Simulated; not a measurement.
# Cd4As3Ca, HSE06: a self-consistent calculation at fixed positions

Program: an electronic-structure code (development build), plane waves with its own PAW datasets. The cell is a known structure type with other elements put in, then strained and with its atoms displaced. It was generated, and needn't be a real material.

## Input

Lengths are in Å, energies in eV and positions fractional. Keys for the starting density, mixing and convergence are left out.

```yaml
crystal:
  lattice:
    - [2.130244, 3.944536, -0.016163]
    - [-2.28482, 4.033781, 0.028272]
    - [-0.067427, -2.640724, 12.01091]
  atoms:
    - { symbol: Cd, position: [0.076345, 0.144353, 0.261236] }
    - { symbol: Cd, position: [0.917978, 0.93789, 0.741303] }
    - { symbol: Cd, position: [0.294569, 0.264222, 0.8955] }
    - { symbol: Cd, position: [0.74565, 0.684366, 0.097624] }
    - { symbol: As, position: [0.185025, 0.229399, 0.665078] }
    - { symbol: As, position: [0.75966, 0.741441, 0.311508] }
    - { symbol: As, position: [0.105545, 0.915798, 0.992369] }
    - { symbol: Ca, position: [0.485058, 0.452172, 0.496483] }
kpoints:
  mp_grid: { grid: [3, 3, 1], shift: [0, 0, 0] }
magnetization:
  spin_polarized: false
scf:
  occupations: { method: fermi_dirac }
hamiltonian:
  pseudopotentials: { kind: paw }
  xc: hse06
basis:
  ecutwfc: 420
```

## Result

The hybrid ran on the mesh above. Its free energy and density were then corrected to a 5×5×2 mesh, by adding the change that a PBE run showed between the two meshes.

- Free energy: -49423.7203 eV per cell, -6177.9650 eV per atom (its zero depends on the PAW datasets)
- Valence electrons: 135
- k-points at the start of the run: 5
- Spin: not polarised

Electrons near each atom are the smooth valence density's integral over a sphere (radii in Å: Cd 1.40, As 1.40, Ca 1.40). The spheres may overlap, only waves up to 11 Å⁻¹ are summed, and the values aren't ionic charges.

| Atom | Electrons |
|---|---|
| Cd 1 | 18.82 |
| Cd 2 | 18.68 |
| Cd 3 | 18.71 |
| Cd 4 | 18.76 |
| As 5 | 14.06 |
| As 6 | 14.22 |
| As 7 | 14.03 |
| Ca 8 | 8.24 |

Long-wave Fourier components of the smooth valence density, as its integral over the cell times exp(-iG·r), in electrons:

| h k l | d, Å | Re | Im |
|---|---|---|---|
| 0 0 1 | 12.013 | 21.0 | 0.25 |
| 0 0 2 | 6.007 | -19.3 | 0.26 |
| 0 0 3 | 4.004 | 23.3 | 5.55 |
| 1 1 -1 | 3.962 | 20.7 | -10.3 |
| 0 1 0 | 3.912 | 21.0 | -3.52 |
| 1 1 0 | 3.895 | -20.2 | -9.01 |
| 0 1 -1 | 3.822 | -11.8 | -0.79 |
| 1 0 0 | 3.770 | 30.1 | -5.68 |
| 1 0 -1 | 3.728 | -15.7 | -5.72 |
| 1 1 -2 | 3.643 | 22.7 | 5.19 |
| 0 1 1 | 3.625 | 27.2 | 18.6 |
| 1 1 1 | 3.492 | -36.0 | 6.61 |
| 1 0 1 | 3.479 | 29.5 | -3.08 |
| 0 1 -2 | 3.421 | -32.4 | 4.67 |

This state isn't known to be the ground state.
